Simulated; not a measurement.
# Pb2O6Li2, a composed functional: a self-consistent calculation at fixed positions

Program: an electronic-structure code (development build), plane waves with its own PAW datasets. The cell is a known structure type with other elements put in, at an estimated volume. It was generated, and needn't be a real material.

## Input

Lengths are in Å, energies in eV and positions fractional. Keys for the starting density, mixing and convergence are left out.

```yaml
crystal:
  lattice:
    - [5.549371, 0.0, 0.0]
    - [-2.774686, 4.805898, 0.0]
    - [-2.774686, 1.601966, 4.946788]
  atoms:
    - { symbol: Pb, position: [0.0013, 0.9987, 0.0039] }
    - { symbol: Pb, position: [0.5013, 0.4987, 0.5039] }
    - { symbol: O, position: [0.1203, 0.2742, 0.2103] }
    - { symbol: O, position: [0.7258, 0.6358, 0.2103] }
    - { symbol: O, position: [0.3642, 0.8797, 0.2103] }
    - { symbol: O, position: [0.2258, 0.3797, 0.7103] }
    - { symbol: O, position: [0.8642, 0.7742, 0.7103] }
    - { symbol: O, position: [0.6203, 0.1358, 0.7103] }
    - { symbol: Li, position: [0.282, 0.718, 0.846] }
    - { symbol: Li, position: [0.782, 0.218, 0.346] }
kpoints:
  mp_grid: { grid: [3, 3, 2], shift: [0, 0, 0] }
magnetization:
  spin_polarized: false
scf:
  occupations: { method: fermi_dirac }
hamiltonian:
  pseudopotentials: { kind: paw }
  xc:
    exchange: hjs_pbesol
    correlation: pbesol
    exx: { coeff: 0.333, omega: 0.195 }
basis:
  ecutwfc: 420
```

## Result

The hybrid ran on the mesh above. Its free energy and density were then corrected to a 4×4×4 mesh, by adding the change that a PBEsol run showed between the two meshes.

- Free energy: -27399.9768 eV per cell, -2739.9977 eV per atom (its zero depends on the PAW datasets)
- Valence electrons: 70
- k-points at the start of the run: 8
- Spin: not polarised

Electrons near each atom are the smooth valence density's integral over a sphere (radii in Å: Pb 1.40, O 0.95, Li 1.40). The spheres may overlap, only waves up to 11 Å⁻¹ are summed, and the values aren't ionic charges.

| Atom | Electrons |
|---|---|
| Pb 1 | 12.22 |
| Pb 2 | 12.22 |
| O 3 | 5.59 |
| O 4 | 5.58 |
| O 5 | 5.60 |
| O 6 | 5.59 |
| O 7 | 5.58 |
| O 8 | 5.60 |
| Li 9 | 2.68 |
| Li 10 | 2.68 |

Long-wave Fourier components of the smooth valence density, as its integral over the cell times exp(-iG·r), in electrons:

| h k l | d, Å | Re | Im |
|---|---|---|---|
| 1 0 0 | 4.572 | -0.01 | -0.02 |
| 0 1 0 | 4.572 | 0.01 | -0.02 |
| 0 1 1 | 4.034 | 19.0 | 3.32 |
| 1 0 -1 | 4.034 | 19.0 | -3.32 |
| 1 -1 0 | 4.034 | 19.0 | 3.34 |
| 0 1 -1 | 2.937 | 12.8 | 3.45 |
| 1 0 1 | 2.937 | 12.8 | -3.45 |
| 1 -1 -2 | 2.937 | 12.8 | 3.44 |
| 1 1 0 | 2.775 | 5.34 | 0.00 |
| 1 -2 -1 | 2.775 | 5.31 | 0.00 |
| 2 -1 -1 | 2.775 | 5.31 | 0.00 |
| 0 0 2 | 2.473 | -9.43 | -8.48 |
| 1 1 1 | 2.420 | -17.3 | -4.37 |
| 1 -2 -2 | 2.420 | 17.3 | -4.38 |

This state isn't known to be the ground state.
